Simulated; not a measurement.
# Sn2Cd2S8Li4, PBE: a self-consistent calculation at fixed positions

Program: an electronic-structure code (development build), plane waves with its own PAW datasets. The cell matches entry 4302974 of the Crystallography Open Database, at 0.979 times its volume per atom.

## Input

Lengths are in Å, energies in eV and positions fractional. Keys for the starting density, mixing and convergence are left out.

```yaml
crystal:
  lattice:
    - [7.899107, 0.0, 0.0]
    - [0.0, 6.919004, 0.0]
    - [0.0, 0.0, 6.442605]
  atoms:
    - { symbol: Sn, position: [0.5, 0.16993, 0.80797] }
    - { symbol: Sn, position: [0.0, 0.83007, 0.30797] }
    - { symbol: Cd, position: [0.5, 0.84284, 0.30459] }
    - { symbol: Cd, position: [0.0, 0.15716, 0.80459] }
    - { symbol: S, position: [0.5, 0.18476, 0.1754] }
    - { symbol: S, position: [0.0, 0.81524, 0.6754] }
    - { symbol: S, position: [0.5, 0.84406, 0.6973] }
    - { symbol: S, position: [0.0, 0.15594, 0.1973] }
    - { symbol: S, position: [0.25928, 0.3368, 0.6806] }
    - { symbol: S, position: [0.24072, 0.6632, 0.1806] }
    - { symbol: S, position: [0.74072, 0.3368, 0.6806] }
    - { symbol: S, position: [0.75928, 0.6632, 0.1806] }
    - { symbol: Li, position: [0.2453, 0.3324, 0.304] }
    - { symbol: Li, position: [0.2547, 0.6676, 0.804] }
    - { symbol: Li, position: [0.7547, 0.3324, 0.304] }
    - { symbol: Li, position: [0.7453, 0.6676, 0.804] }
kpoints:
  mp_grid: { grid: [3, 3, 3], shift: [0.5, 0.5, 0.0] }
magnetization:
  spin_polarized: false
scf:
  occupations: { method: fermi_dirac }
  lower_state_search: "off"
hamiltonian:
  pseudopotentials: { kind: paw }
  xc: pbe
basis:
  ecutwfc: 420
```

## Result

- Free energy: -36606.3045 eV per cell, -2287.8940 eV per atom (its zero depends on the PAW datasets)
- Energy extrapolated to zero smearing: -36606.3045 eV per cell
- Valence electrons: 128
- k-points at the start of the run: 8
- Spin: not polarised

Electrons near each atom are the smooth valence density's integral over a sphere (radii in Å: Sn 1.40, Cd 1.40, S 1.32, Li 1.40). The spheres may overlap, only waves up to 11 Å⁻¹ are summed, and the values aren't ionic charges.

| Atom | Electrons |
|---|---|
| Sn 1 | 12.47 |
| Sn 2 | 12.47 |
| Cd 3 | 18.78 |
| Cd 4 | 18.78 |
| S 5 | 5.42 |
| S 6 | 5.42 |
| S 7 | 5.42 |
| S 8 | 5.42 |
| S 9 | 5.40 |
| S 10 | 5.40 |
| S 11 | 5.40 |
| S 12 | 5.40 |
| Li 13 | 2.92 |
| Li 14 | 2.92 |
| Li 15 | 2.92 |
| Li 16 | 2.92 |

Long-wave Fourier components of the smooth valence density, as its integral over the cell times exp(-iG·r), in electrons:

| h k l | d, Å | Re | Im |
|---|---|---|---|
| 0 1 0 | 6.919 | 25.9 | 0.00 |
| 1 1 0 | 5.205 | 0.00 | -7.55 |
| 1 -1 0 | 5.205 | 0.00 | 7.55 |
| 1 0 1 | 4.993 | 2.78 | 9.68 |
| 1 0 -1 | 4.993 | 2.78 | -9.68 |
| 0 1 1 | 4.715 | 35.6 | -13.1 |
| 0 1 -1 | 4.715 | -35.6 | -13.1 |
| 1 1 1 | 4.049 | 2.21 | 6.60 |
| 1 1 -1 | 4.049 | 2.21 | -6.60 |
| 1 -1 1 | 4.049 | 2.21 | 6.60 |
| 1 -1 -1 | 4.049 | 2.21 | -6.60 |
| 2 0 0 | 3.950 | 42.0 | 0.00 |
| 0 2 0 | 3.459 | -38.4 | 0.00 |
| 2 1 0 | 3.430 | 41.6 | 0.00 |

This state isn't known to be the ground state.
